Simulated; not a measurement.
# PbNiF6, r2SCAN +U: a self-consistent calculation at fixed positions

Program: an electronic-structure code (development build), plane waves with its own PAW datasets. The cell is strained, with displaced atoms. It was generated, and needn't be a real material.

## Input

Lengths are in Å, energies in eV and positions fractional. Keys for the starting density, mixing and convergence are left out.

```yaml
crystal:
  lattice:
    - [2.510323, 4.465861, -0.030375]
    - [-2.63181, 4.536002, -0.065873]
    - [0.072292, -3.050392, 4.694338]
  atoms:
    - { symbol: Pb, position: [0.497848, 0.481576, 0.506176] }
    - { symbol: Ni, position: [0.966009, 0.994911, 0.968747], spin: 2.0 }
    - { symbol: F, position: [0.236709, 0.648241, 0.782627] }
    - { symbol: F, position: [0.922986, 0.208508, 0.754958] }
    - { symbol: F, position: [0.623348, 0.901469, 0.739976] }
    - { symbol: F, position: [0.771521, 0.393037, 0.237091] }
    - { symbol: F, position: [0.105234, 0.765308, 0.243338] }
    - { symbol: F, position: [0.374919, 0.131077, 0.248227] }
kpoints:
  mp_grid: { grid: [4, 4, 4], shift: [0.0, 0.0, 0.0] }
magnetization:
  spin_polarized: true
scf:
  occupations: { method: tetrahedron }
hamiltonian:
  pseudopotentials: { kind: paw }
  xc: r2scan
  hubbard:
    projectors: all-electron-ortho-atomic
    sites: [{ species: Ni, l: d, u_eff: 6.01 }]
    double_counting: amf
basis:
  ecutwfc: 500
```

## Result

- Free energy: -22626.3051 eV per cell, -2828.2881 eV per atom (its zero depends on the PAW datasets)
- Valence electrons: 74
- k-points at the start of the run: 36
- Spin: collinear
- Total spin moment of the cell: about 2.0 μB

Electrons near each atom are the smooth valence density's integral over a sphere (radii in Å: Pb 1.40, Ni 1.38, F 0.96). The spheres may overlap, only waves up to 11 Å⁻¹ are summed, and the values aren't ionic charges. The spin moments are the program's own, from other spheres that don't overlap.

| Atom | Electrons | Spin moment, μB |
|---|---|---|
| Pb 1 | 12.09 | 0.01 |
| Ni 2 | 18.31 | 1.66 |
| F 3 | 6.79 | 0.02 |
| F 4 | 6.74 | 0.03 |
| F 5 | 6.78 | 0.02 |
| F 6 | 6.71 | 0.02 |
| F 7 | 6.71 | 0.02 |
| F 8 | 6.78 | 0.02 |

Eigenvalues of the Hubbard occupation matrices (spin up; spin down):

- Ni 2 3d: 0.96 0.97 1.00 1.00 1.00; 0.08 0.09 0.99 0.99 1.00

Long-wave Fourier components of the smooth valence density, as its integral over the cell times exp(-iG·r), in electrons:

| h k l | d, Å | Re | Im |
|---|---|---|---|
| 0 0 1 | 4.661 | 7.05 | 3.22 |
| 1 1 -1 | 4.309 | 8.48 | -1.83 |
| 0 1 0 | 4.270 | 8.48 | -0.24 |
| 1 0 0 | 4.209 | 8.18 | 2.08 |
| 0 1 -1 | 3.833 | 26.4 | -3.57 |
| 1 1 0 | 3.748 | 26.7 | 4.57 |
| 1 0 -1 | 3.730 | 27.1 | -0.62 |
| 1 1 -2 | 2.789 | 17.9 | -1.99 |
| 1 0 1 | 2.741 | 16.4 | 4.17 |
| 0 1 1 | 2.735 | 14.0 | 6.39 |
| 1 2 -1 | 2.622 | 2.36 | 4.15 |
| 1 -1 0 | 2.570 | 6.14 | 1.40 |
| 2 1 -1 | 2.561 | 4.34 | 6.03 |
| 0 1 -2 | 2.402 | 4.01 | -4.32 |

This state isn't known to be the ground state.
